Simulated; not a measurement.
# Bi4Pd2O8, LDA: a self-consistent calculation at fixed positions

Program: an electronic-structure code (development build), plane waves with its own PAW datasets. The cell matches entry 2002219 of the Crystallography Open Database, at 0.983 times its volume per atom.

## Input

Lengths are in Å, energies in eV and positions fractional. Keys for the starting density, mixing and convergence are left out.

```yaml
crystal:
  lattice:
    - [-4.28670412, 4.28670412, 2.93750836]
    - [4.28670412, -4.28670412, 2.93750836]
    - [4.28670412, 4.28670412, -2.93750836]
  atoms:
    - { symbol: Bi, position: [0.3222, 0.1778, 0.5] }
    - { symbol: Bi, position: [0.1778, 0.6778, 0.8556] }
    - { symbol: Bi, position: [0.6778, 0.8222, 0.5] }
    - { symbol: Bi, position: [0.8222, 0.3222, 0.1444] }
    - { symbol: Pd, position: [0.1699, 0.1699, 0.0] }
    - { symbol: Pd, position: [0.6699, 0.6699, 0.0] }
    - { symbol: O, position: [0.248, 0.36, 0.308] }
    - { symbol: O, position: [0.36, 0.052, 0.112] }
    - { symbol: O, position: [0.052, 0.94, 0.692] }
    - { symbol: O, position: [0.94, 0.248, 0.888] }
    - { symbol: O, position: [0.748, 0.44, 0.888] }
    - { symbol: O, position: [0.86, 0.748, 0.308] }
    - { symbol: O, position: [0.552, 0.86, 0.112] }
    - { symbol: O, position: [0.44, 0.552, 0.692] }
kpoints:
  mp_grid: { grid: [4, 4, 3], shift: [0.0, 0.0, 0.5] }
magnetization:
  spin_polarized: false
scf:
  occupations: { method: methfessel_paxton, width: 0.0156 }
  lower_state_search: "off"
hamiltonian:
  pseudopotentials: { kind: paw }
  xc: lda
basis:
  ecutwfc: 420
```

## Result

- Free energy: -66466.6331 eV per cell, -4747.6167 eV per atom (its zero depends on the PAW datasets)
- Energy extrapolated to zero smearing: -66466.6331 eV per cell
- Valence electrons: 144
- k-points at the start of the run: 17
- Spin: not polarised

Electrons near each atom are the smooth valence density's integral over a sphere (radii in Å: Bi 1.40, Pd 1.40, O 0.95). The spheres may overlap, only waves up to 11 Å⁻¹ are summed, and the values aren't ionic charges.

| Atom | Electrons |
|---|---|
| Bi 1 | 12.81 |
| Bi 2 | 12.81 |
| Bi 3 | 12.81 |
| Bi 4 | 12.81 |
| Pd 5 | 17.82 |
| Pd 6 | 17.82 |
| O 7 | 5.64 |
| O 8 | 5.64 |
| O 9 | 5.64 |
| O 10 | 5.64 |
| O 11 | 5.64 |
| O 12 | 5.64 |
| O 13 | 5.64 |
| O 14 | 5.64 |

Long-wave Fourier components of the smooth valence density, as the integral over the cell of the density times exp(-iG·r), in electrons:

| h k l | d, Å | Re | Im |
|---|---|---|---|
| 0 0 1 | 6.062 | 31.7 | 0.00 |
| 1 -1 0 | 6.062 | 31.7 | 0.00 |
| 1 -1 1 | 4.287 | -8.43 | 0.00 |
| 1 -1 -1 | 4.287 | -8.43 | 0.00 |
| 0 1 1 | 3.211 | -16.9 | -9.67 |
| 0 1 -2 | 3.211 | 16.9 | 9.67 |
| 1 0 1 | 3.211 | 16.9 | 9.67 |
| 1 0 -2 | 3.211 | -16.9 | -9.67 |
| 1 -2 0 | 3.211 | 16.9 | -9.67 |
| 1 -2 1 | 3.211 | -16.9 | 9.67 |
| 2 -1 0 | 3.211 | -16.9 | -9.67 |
| 2 -1 -1 | 3.211 | 16.9 | 9.67 |
| 0 0 2 | 3.031 | 24.7 | 0.00 |
| 2 -2 0 | 3.031 | 24.7 | 0.00 |

This state isn't known to be the ground state.
